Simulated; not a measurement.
# WCo2Cl6, a composed functional: a self-consistent calculation at fixed positions

Program: an electronic-structure code (development build), plane waves with its own PAW datasets. The cell is a known structure type with other elements put in, at an estimated volume. It was generated, and needn't be a real material.

## Input

Lengths are in Å, energies in eV and positions fractional. Keys for the starting density, mixing and convergence are left out.

```yaml
crystal:
  lattice:
    - [0.0, 4.587951, 4.587951]
    - [4.587951, 0.0, 4.587951]
    - [4.587951, 4.587951, 0.0]
  atoms:
    - { symbol: W, position: [0.0, 0.0, 0.0] }
    - { symbol: Co, position: [0.25, 0.25, 0.25] }
    - { symbol: Co, position: [0.75, 0.75, 0.75] }
    - { symbol: Cl, position: [0.237, 0.763, 0.763] }
    - { symbol: Cl, position: [0.763, 0.237, 0.763] }
    - { symbol: Cl, position: [0.763, 0.237, 0.237] }
    - { symbol: Cl, position: [0.237, 0.763, 0.237] }
    - { symbol: Cl, position: [0.763, 0.763, 0.237] }
    - { symbol: Cl, position: [0.237, 0.237, 0.763] }
kpoints:
  mp_grid: { grid: [2, 2, 2], shift: [0, 0, 0] }
magnetization:
  spin_polarized: false
scf:
  occupations: { method: fermi_dirac }
hamiltonian:
  pseudopotentials: { kind: paw }
  xc:
    exchange: hjs_pbesol
    correlation: pbesol
    exx: { coeff: 0.161, omega: 0.237 }
basis:
  ecutwfc: 420
```

## Result

The hybrid ran on the mesh above. Its free energy and density were then corrected to a 4×4×4 mesh, by adding the change that a PBEsol run showed between the two meshes.

- Free energy: -26856.0437 eV per cell, -2984.0049 eV per atom (its zero depends on the PAW datasets)
- Valence electrons: 90
- k-points at the start of the run: 3
- Spin: not polarised

Electrons near each atom are the smooth valence density's integral over a sphere (radii in Å: W 1.40, Co 1.39, Cl 1.28). The spheres may overlap, only waves up to 11 Å⁻¹ are summed, and the values aren't ionic charges.

| Atom | Electrons |
|---|---|
| W 1 | 13.51 |
| Co 2 | 15.69 |
| Co 3 | 15.69 |
| Cl 4 | 6.37 |
| Cl 5 | 6.37 |
| Cl 6 | 6.37 |
| Cl 7 | 6.37 |
| Cl 8 | 6.37 |
| Cl 9 | 6.37 |

Long-wave Fourier components of the smooth valence density, as its integral over the cell times exp(-iG·r), in electrons:

| h k l | d, Å | Re | Im |
|---|---|---|---|
| 0 0 1 | 5.298 | 13.8 | 0.00 |
| 0 1 0 | 5.298 | 13.8 | 0.00 |
| 1 0 0 | 5.298 | 13.8 | 0.00 |
| 1 1 1 | 5.298 | 13.8 | 0.00 |
| 0 1 1 | 4.588 | -8.54 | 0.00 |
| 1 0 1 | 4.588 | -8.54 | 0.00 |
| 1 1 0 | 4.588 | -8.54 | 0.00 |
| 0 1 -1 | 3.244 | 26.4 | 0.00 |
| 1 0 -1 | 3.244 | 26.4 | 0.00 |
| 1 1 2 | 3.244 | 26.4 | 0.00 |
| 1 -1 0 | 3.244 | 26.4 | 0.00 |
| 1 2 1 | 3.244 | 26.4 | 0.00 |
| 2 1 1 | 3.244 | 26.4 | 0.00 |
| 1 1 -1 | 2.767 | 6.12 | 0.00 |

This state isn't known to be the ground state.
